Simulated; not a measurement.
# W2Al2B2, HSE06: a self-consistent calculation at fixed positions

Program: an electronic-structure code (development build), plane waves with its own PAW datasets. The cell is strained, with displaced atoms. It was generated, and needn't be a real material.

## Input

Lengths are in Å, energies in eV and positions fractional. Keys for the starting density, mixing and convergence are left out.

```yaml
crystal:
  lattice:
    - [3.180151, -0.000376, 0.000554]
    - [1.590893, -6.905643, 0.000511]
    - [-0.000536, 0.000104, -3.081529]
  atoms:
    - { symbol: W, position: [0.877694, 0.198612, 0.693938] }
    - { symbol: W, position: [0.075444, 0.838184, 0.308194] }
    - { symbol: Al, position: [0.36646, 0.382678, 0.221239] }
    - { symbol: Al, position: [0.753822, 0.586367, 0.779475] }
    - { symbol: B, position: [0.371297, 0.076925, 0.326985] }
    - { symbol: B, position: [0.531545, 0.916526, 0.767759] }
kpoints:
  mp_grid: { grid: [4, 2, 4], shift: [0, 0, 0] }
magnetization:
  spin_polarized: false
scf:
  occupations: { method: gaussian, width: 0.0111 }
hamiltonian:
  pseudopotentials: { kind: paw }
  xc: hse06
basis:
  ecutwfc: 420
```

## Result

The hybrid ran on the mesh above. Its free energy and density were then corrected to a 6×3×6 mesh, by adding the change that a PBE run showed between the two meshes.

- Free energy: -22158.7460 eV per cell, -3693.1243 eV per atom (its zero depends on the PAW datasets)
- Valence electrons: 40
- k-points at the start of the run: 20
- Spin: not polarised

Electrons near each atom are the smooth valence density's integral over a sphere (radii in Å: W 1.40, Al 1.40, B 1.15). The spheres may overlap, only waves up to 11 Å⁻¹ are summed, and the values aren't ionic charges.

| Atom | Electrons |
|---|---|
| W 1 | 13.13 |
| W 2 | 12.92 |
| Al 3 | 3.01 |
| Al 4 | 2.56 |
| B 5 | 3.62 |
| B 6 | 3.34 |

Long-wave Fourier components of the smooth valence density, as its integral over the cell times exp(-iG·r), in electrons:

| h k l | d, Å | Re | Im |
|---|---|---|---|
| 0 1 0 | 6.905 | 11.3 | -1.50 |
| 0 2 0 | 3.453 | -8.41 | 2.72 |
| 1 1 0 | 3.099 | 10.3 | -0.46 |
| 1 0 0 | 3.099 | 9.48 | 1.20 |
| 0 0 1 | 3.082 | -5.79 | 0.21 |
| 0 1 -1 | 2.814 | -12.5 | 1.84 |
| 0 1 1 | 2.814 | 7.28 | -0.74 |
| 1 2 0 | 2.617 | -2.36 | -0.77 |
| 1 -1 0 | 2.616 | -2.93 | -1.19 |
| 0 3 0 | 2.302 | -8.93 | 3.30 |
| 0 2 -1 | 2.299 | -3.71 | 1.56 |
| 0 2 1 | 2.299 | 7.70 | -1.82 |
| 1 1 -1 | 2.186 | -6.65 | -0.11 |
| 1 0 -1 | 2.185 | 3.12 | 0.92 |

This state isn't known to be the ground state.
